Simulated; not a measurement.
# Li4Sn2Zr, a composed functional: a self-consistent calculation at fixed positions

Program: an electronic-structure code (development build), plane waves with its own PAW datasets. The cell is a known structure type with other elements put in, at an estimated volume. It was generated, and needn't be a real material.

## Input

Lengths are in Å, energies in eV and positions fractional. Keys for the starting density, mixing and convergence are left out.

```yaml
crystal:
  lattice:
    - [4.97253, 0.0, 0.0]
    - [-2.486265, 4.306338, 0.0]
    - [-2.486265, 1.435446, 6.383394]
  atoms:
    - { symbol: Li, position: [0.787, 0.213, 0.361] }
    - { symbol: Li, position: [0.213, 0.787, 0.639] }
    - { symbol: Li, position: [0.927, 0.073, 0.781] }
    - { symbol: Li, position: [0.073, 0.927, 0.219] }
    - { symbol: Sn, position: [0.635, 0.365, 0.905] }
    - { symbol: Sn, position: [0.365, 0.635, 0.095] }
    - { symbol: Zr, position: [0.5, 0.5, 0.5] }
kpoints:
  mp_grid: { grid: [3, 3, 2], shift: [0, 0, 0] }
magnetization:
  spin_polarized: false
scf:
  occupations: { method: cold, width: 0.2467 }
hamiltonian:
  pseudopotentials: { kind: paw }
  xc:
    exchange: pbe
    correlation: pbe
    exx: { coeff: 0.419, omega: 0.303 }
basis:
  ecutwfc: 420
```

## Result

The hybrid ran on the mesh above. Its free energy and density were then corrected to a 4×4×3 mesh, by adding the change that a PBE run showed between the two meshes.

- Free energy: -17067.8549 eV per cell, -2438.2650 eV per atom (its zero depends on the PAW datasets)
- Valence electrons: 52
- k-points at the start of the run: 8
- Spin: not polarised

Electrons near each atom are the smooth valence density's integral over a sphere (radii in Å: Li 1.40, Sn 1.40, Zr 1.40). The spheres may overlap, only waves up to 11 Å⁻¹ are summed, and the values aren't ionic charges.

| Atom | Electrons |
|---|---|
| Li 1 | 2.72 |
| Li 2 | 2.72 |
| Li 3 | 2.64 |
| Li 4 | 2.64 |
| Sn 5 | 12.36 |
| Sn 6 | 12.36 |
| Zr 7 | 10.05 |

Long-wave Fourier components of the smooth valence density, as its integral over the cell times exp(-iG·r), in electrons:

| h k l | d, Å | Re | Im |
|---|---|---|---|
| 0 0 1 | 6.383 | 7.68 | 0.00 |
| 1 0 0 | 4.201 | -16.7 | 0.00 |
| 1 -1 -1 | 4.201 | -16.7 | 0.00 |
| 0 1 0 | 4.201 | -16.7 | 0.00 |
| 1 0 -1 | 3.927 | 3.82 | 0.00 |
| 1 -1 0 | 3.927 | 3.85 | 0.00 |
| 0 1 1 | 3.927 | 3.82 | 0.00 |
| 1 0 1 | 3.202 | -9.27 | 0.00 |
| 1 -1 -2 | 3.202 | -9.26 | 0.00 |
| 0 1 -1 | 3.202 | -9.27 | 0.00 |
| 0 0 2 | 3.192 | 7.99 | 0.00 |
| 0 1 2 | 2.862 | 2.53 | 0.00 |
| 1 0 -2 | 2.862 | 2.53 | 0.00 |
| 1 -1 1 | 2.862 | 2.49 | 0.00 |

This state isn't known to be the ground state.
